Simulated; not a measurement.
# SrZrO3, r2SCAN: a self-consistent calculation at fixed positions

Program: an electronic-structure code (development build), plane waves with its own PAW datasets. The cell is strained, with displaced atoms. It was generated, and needn't be a real material.

## Input

Lengths are in Å, energies in eV and positions fractional. Keys for the starting density, mixing and convergence are left out.

```yaml
crystal:
  lattice:
    - [4.098145, -0.021162, 0.007515]
    - [-0.021162, 4.076853, 0.005982]
    - [0.007515, 0.005982, 4.078341]
  atoms:
    - { symbol: Sr, position: [0.496181, 0.502149, 0.508945] }
    - { symbol: Zr, position: [0.968574, 0.975416, 0.991434] }
    - { symbol: O, position: [0.501697, 0.980495, 0.004532] }
    - { symbol: O, position: [0.013254, 0.49952, 0.015378] }
    - { symbol: O, position: [0.001191, 0.008261, 0.505633] }
kpoints:
  mp_grid: { grid: [5, 5, 5], shift: [0.0, 0.5, 0.0] }
magnetization:
  spin_polarized: false
scf:
  occupations: { method: fermi_dirac, width: 0.0134 }
  lower_state_search: "off"
hamiltonian:
  pseudopotentials: { kind: paw }
  xc: r2scan
basis:
  ecutwfc: 500
```

## Result

- Free energy: -9465.5049 eV per cell, -1893.1010 eV per atom (its zero depends on the PAW datasets)
- Energy extrapolated to zero smearing: -9465.5049 eV per cell
- Valence electrons: 40
- k-points at the start of the run: 63
- Spin: not polarised

Electrons near each atom are the smooth valence density's integral over a sphere (radii in Å: Sr 1.40, Zr 1.40, O 0.95). The spheres may overlap, only waves up to 11 Å⁻¹ are summed, and the values aren't ionic charges.

| Atom | Electrons |
|---|---|
| Sr 1 | 7.98 |
| Zr 2 | 10.86 |
| O 3 | 5.82 |
| O 4 | 5.81 |
| O 5 | 5.81 |

Long-wave Fourier components of the smooth valence density, as the integral over the cell of the density times exp(-iG·r), in electrons:

| h k l | d, Å | Re | Im |
|---|---|---|---|
| 1 0 0 | 4.098 | 6.71 | 0.96 |
| 0 0 1 | 4.078 | 6.83 | 0.29 |
| 0 1 0 | 4.077 | 6.72 | 1.64 |
| 1 -1 0 | 2.905 | 5.66 | 1.61 |
| 1 0 1 | 2.896 | 5.34 | 0.85 |
| 0 1 1 | 2.888 | 5.45 | 2.12 |
| 1 0 -1 | 2.885 | 5.48 | 1.02 |
| 0 1 -1 | 2.879 | 5.47 | 1.06 |
| 1 1 0 | 2.875 | 5.21 | 1.60 |
| 1 -1 1 | 2.367 | -10.2 | 1.75 |
| 1 -1 -1 | 2.366 | -10.2 | -0.30 |
| 1 1 1 | 2.355 | -10.5 | 2.58 |
| 1 1 -1 | 2.345 | -10.3 | 0.56 |
| 2 0 0 | 2.049 | 15.0 | 0.74 |

This state isn't known to be the ground state.
